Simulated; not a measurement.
# Pd3Lu, PBE: a self-consistent calculation at fixed positions

Program: an electronic-structure code (development build), plane waves with its own PAW datasets. The cell is a known structure type with other elements put in, then strained and with its atoms displaced. It was generated, and needn't be a real material.

## Input

Lengths are in Å, energies in eV and positions fractional. Keys for the starting density, mixing and convergence are left out.

```yaml
crystal:
  lattice:
    - [3.977097, -0.014857, 0.01606]
    - [-0.014857, 3.936305, -0.054187]
    - [0.01606, -0.054187, 3.93565]
  atoms:
    - { symbol: Pd, position: [0.974279, 0.487634, 0.522418] }
    - { symbol: Pd, position: [0.51823, 0.992424, 0.504169] }
    - { symbol: Pd, position: [0.500928, 0.491475, 0.993059] }
    - { symbol: Lu, position: [0.995405, 0.989712, 0.984596] }
kpoints:
  mp_grid: { grid: [5, 5, 5], shift: [0.5, 0.0, 0.0] }
magnetization:
  spin_polarized: false
scf:
  occupations: { method: fermi_dirac }
  lower_state_search: "off"
hamiltonian:
  pseudopotentials: { kind: paw }
  xc: pbe
basis:
  ecutwfc: 420
```

## Result

- Free energy: -35653.9328 eV per cell, -8913.4832 eV per atom (its zero depends on the PAW datasets)
- Energy extrapolated to zero smearing: -35653.8997 eV per cell
- Valence electrons: 79
- k-points at the start of the run: 63
- Spin: not polarised

Electrons near each atom are the smooth valence density's integral over a sphere (radii in Å: Pd 1.40, Lu 1.40). The spheres may overlap, only waves up to 11 Å⁻¹ are summed, and the values aren't ionic charges.

| Atom | Electrons |
|---|---|
| Pd 1 | 17.56 |
| Pd 2 | 17.54 |
| Pd 3 | 17.53 |
| Lu 4 | 23.25 |

Long-wave Fourier components of the smooth valence density, as its integral over the cell times exp(-iG·r), in electrons:

| h k l | d, Å | Re | Im |
|---|---|---|---|
| 1 0 0 | 3.977 | 5.73 | 4.49 |
| 0 1 0 | 3.935 | 5.81 | 0.11 |
| 0 0 1 | 3.934 | 5.85 | 4.84 |
| 0 1 -1 | 2.821 | 5.26 | 0.94 |
| 1 0 1 | 2.808 | 5.27 | -0.10 |
| 1 -1 0 | 2.808 | 5.65 | -0.37 |
| 1 1 0 | 2.787 | 5.74 | 0.21 |
| 1 0 -1 | 2.786 | 5.93 | -4.81 |
| 0 1 1 | 2.745 | 5.29 | 0.66 |
| 1 -1 1 | 2.313 | 41.1 | -1.48 |
| 1 1 -1 | 2.289 | 40.2 | 2.92 |
| 1 1 1 | 2.260 | 39.9 | 3.48 |
| 1 -1 -1 | 2.259 | 39.8 | -1.99 |
| 2 0 0 | 1.988 | 33.9 | 1.30 |

This state isn't known to be the ground state.
